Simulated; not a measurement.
# Br4Cu4Se4Hg4, r2SCAN: a self-consistent calculation at fixed positions

Program: an electronic-structure code (development build), plane waves with its own PAW datasets. The cell is a crystal's, with a point defect. It was generated, and needn't be a real material. It carries a charge of +2 e.

## Input

Lengths are in Å, energies in eV and positions fractional. Keys for the starting density, mixing and convergence are left out.

```yaml
crystal:
  lattice:
    - [9.773883, 0.044647, -0.054068]
    - [0.018873, 4.181696, 0.042222]
    - [-0.04906, 0.090633, 8.891923]
  atoms:
    - { symbol: Br, position: [0.246464, 0.034393, 0.405853] }
    - { symbol: Br, position: [0.716981, 0.985469, 0.534439] }
    - { symbol: Br, position: [0.067937, 0.960923, 0.214614] }
    - { symbol: Cu, position: [0.415438, 0.990891, 0.238283] }
    - { symbol: Cu, position: [0.581238, 0.008867, 0.813629] }
    - { symbol: Cu, position: [0.905806, 0.997552, 0.786127] }
    - { symbol: Cu, position: [0.272716, 0.084918, 0.009856] }
    - { symbol: Br, position: [0.761659, 0.060543, 0.999358] }
    - { symbol: Se, position: [0.011241, 0.451838, 0.758594] }
    - { symbol: Se, position: [0.452654, 0.541029, 0.819924] }
    - { symbol: Se, position: [0.507684, 0.535206, 0.23881] }
    - { symbol: Se, position: [0.97169, 0.476936, 0.267382] }
    - { symbol: Hg, position: [0.229339, 0.538425, 0.778816] }
    - { symbol: Hg, position: [0.743779, 0.514104, 0.214635] }
    - { symbol: Hg, position: [0.020259, 0.519678, 0.503903] }
    - { symbol: Hg, position: [0.495446, 0.551973, 0.505426] }
kpoints:
  mp_grid: { grid: [2, 4, 2], shift: [0.5, 0.5, 0.0] }
magnetization:
  spin_polarized: false
scf:
  occupations: { method: fermi_dirac }
  lower_state_search: "off"
hamiltonian:
  pseudopotentials: { kind: paw }
  xc: r2scan
total_charge: 2
basis:
  ecutwfc: 500
```

## Result

- Free energy: -114932.4130 eV per cell, -7183.2758 eV per atom (its zero depends on the PAW datasets)
- Energy extrapolated to zero smearing: -114932.3762 eV per cell
- Valence electrons: 246
- k-points at the start of the run: 8
- Spin: not polarised

Electrons near each atom are the smooth valence density's integral over a sphere (radii in Å: Br 1.40, Cu 1.40, Se 1.40, Hg 1.40). The spheres may overlap, only waves up to 11 Å⁻¹ are summed, and the values aren't ionic charges.

| Atom | Electrons |
|---|---|
| Br 1 | 6.26 |
| Br 2 | 5.98 |
| Br 3 | 6.34 |
| Cu 4 | 18.94 |
| Cu 5 | 18.38 |
| Cu 6 | 18.56 |
| Cu 7 | 18.00 |
| Br 8 | 6.16 |
| Se 9 | 15.78 |
| Se 10 | 15.31 |
| Se 11 | 15.55 |
| Se 12 | 15.81 |
| Hg 13 | 19.04 |
| Hg 14 | 18.83 |
| Hg 15 | 18.95 |
| Hg 16 | 18.50 |

Long-wave Fourier components of the smooth valence density, as the integral over the cell of the density times exp(-iG·r), in electrons:

| h k l | d, Å | Re | Im |
|---|---|---|---|
| 1 0 0 | 9.773 | -12.3 | -9.49 |
| 0 0 1 | 8.890 | 3.79 | 7.04 |
| 1 0 -1 | 6.613 | -19.4 | -21.8 |
| 1 0 1 | 6.540 | -2.62 | 8.52 |
| 2 0 0 | 4.887 | 46.8 | 16.1 |
| 0 0 2 | 4.445 | -64.6 | 24.6 |
| 2 0 -1 | 4.303 | -49.1 | 5.33 |
| 2 0 1 | 4.262 | -27.0 | 14.7 |
| 0 1 0 | 4.181 | -29.8 | 3.15 |
| 1 0 -2 | 4.063 | -6.92 | -9.40 |
| 1 0 2 | 4.029 | 5.93 | -20.2 |
| 1 1 0 | 3.857 | -18.7 | -11.1 |
| 1 -1 0 | 3.831 | -12.2 | 12.2 |
| 0 1 1 | 3.813 | 40.3 | -3.86 |

This state isn't known to be the ground state.
